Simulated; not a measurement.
# O6WBa2Ni, r2SCAN +U: a self-consistent calculation at fixed positions

Program: an electronic-structure code (development build), plane waves with its own PAW datasets. The cell matches entry 1537303 of the Crystallography Open Database, at 1.029 times its volume per atom.

## Input

Lengths are in Å, energies in eV and positions fractional. Keys for the starting density, mixing and convergence are left out.

```yaml
crystal:
  lattice:
    - [0.0, 4.07117852, 4.07117852]
    - [4.07117852, 0.0, 4.07117852]
    - [4.07117852, 4.07117852, 0.0]
  atoms:
    - { symbol: O, position: [0.77, 0.23, 0.23] }
    - { symbol: O, position: [0.23, 0.77, 0.23] }
    - { symbol: O, position: [0.23, 0.77, 0.77] }
    - { symbol: O, position: [0.77, 0.23, 0.77] }
    - { symbol: O, position: [0.23, 0.23, 0.77] }
    - { symbol: O, position: [0.77, 0.77, 0.23] }
    - { symbol: W, position: [0.0, 0.0, 0.0], spin: 1.0 }
    - { symbol: Ba, position: [0.25, 0.25, 0.25] }
    - { symbol: Ba, position: [0.75, 0.75, 0.75] }
    - { symbol: Ni, position: [0.5, 0.5, 0.5], spin: -2.0 }
kpoints:
  mp_grid: { grid: [4, 4, 4], shift: [0.0, 0.0, 0.0] }
magnetization:
  spin_polarized: true
scf:
  occupations: { method: fermi_dirac }
  lower_state_search: "off"
hamiltonian:
  pseudopotentials: { kind: paw }
  xc: r2scan
  hubbard:
    projectors: all-electron-ortho-atomic
    sites: [{ species: Ni, l: d, u_eff: 2.92 }]
basis:
  ecutwfc: 500
```

## Result

- Free energy: -31592.7183 eV per cell, -3159.2718 eV per atom (its zero depends on the PAW datasets)
- Energy extrapolated to zero smearing: -31592.7183 eV per cell
- Valence electrons: 88
- k-points at the start of the run: 8
- Spin: collinear
- Total spin moment of the cell: about -2.0 μB

Electrons near each atom are the smooth valence density's integral over a sphere (radii in Å: O 0.95, W 1.40, Ba 1.40, Ni 1.38). The spheres may overlap, only waves up to 11 Å⁻¹ are summed, and the values aren't ionic charges. The spin moments are the program's own, from other spheres that don't overlap.

| Atom | Electrons | Spin moment, μB |
|---|---|---|
| O 1 | 5.80 | -0.03 |
| O 2 | 5.80 | -0.03 |
| O 3 | 5.80 | -0.03 |
| O 4 | 5.80 | -0.03 |
| O 5 | 5.80 | -0.03 |
| O 6 | 5.80 | -0.03 |
| W 7 | 14.01 | -0.01 |
| Ba 8 | 7.39 | 0.00 |
| Ba 9 | 7.39 | 0.00 |
| Ni 10 | 17.06 | -1.76 |

Eigenvalues of the Hubbard occupation matrices (spin up; spin down):

- Ni 10 3d: 0.12 0.12 1.00 1.00 1.00; 1.00 1.00 1.00 1.00 1.00

Long-wave Fourier components of the smooth valence density, as its integral over the cell times exp(-iG·r), in electrons:

| h k l | d, Å | Re | Im |
|---|---|---|---|
| 0 0 1 | 4.701 | -1.34 | 0.00 |
| 0 1 0 | 4.701 | -1.34 | 0.00 |
| 1 0 0 | 4.701 | -1.34 | 0.00 |
| 1 1 1 | 4.701 | -1.34 | 0.00 |
| 0 1 1 | 4.071 | 24.5 | 0.00 |
| 1 0 1 | 4.071 | 24.5 | 0.00 |
| 1 1 0 | 4.071 | 24.5 | 0.00 |
| 0 1 -1 | 2.879 | 17.9 | 0.00 |
| 1 0 -1 | 2.879 | 17.9 | 0.00 |
| 1 1 2 | 2.879 | 17.9 | 0.00 |
| 1 -1 0 | 2.879 | 17.9 | 0.00 |
| 1 2 1 | 2.879 | 17.9 | 0.00 |
| 2 1 1 | 2.879 | 17.9 | 0.00 |
| 0 1 2 | 2.455 | -7.47 | 0.00 |

This state isn't known to be the ground state.
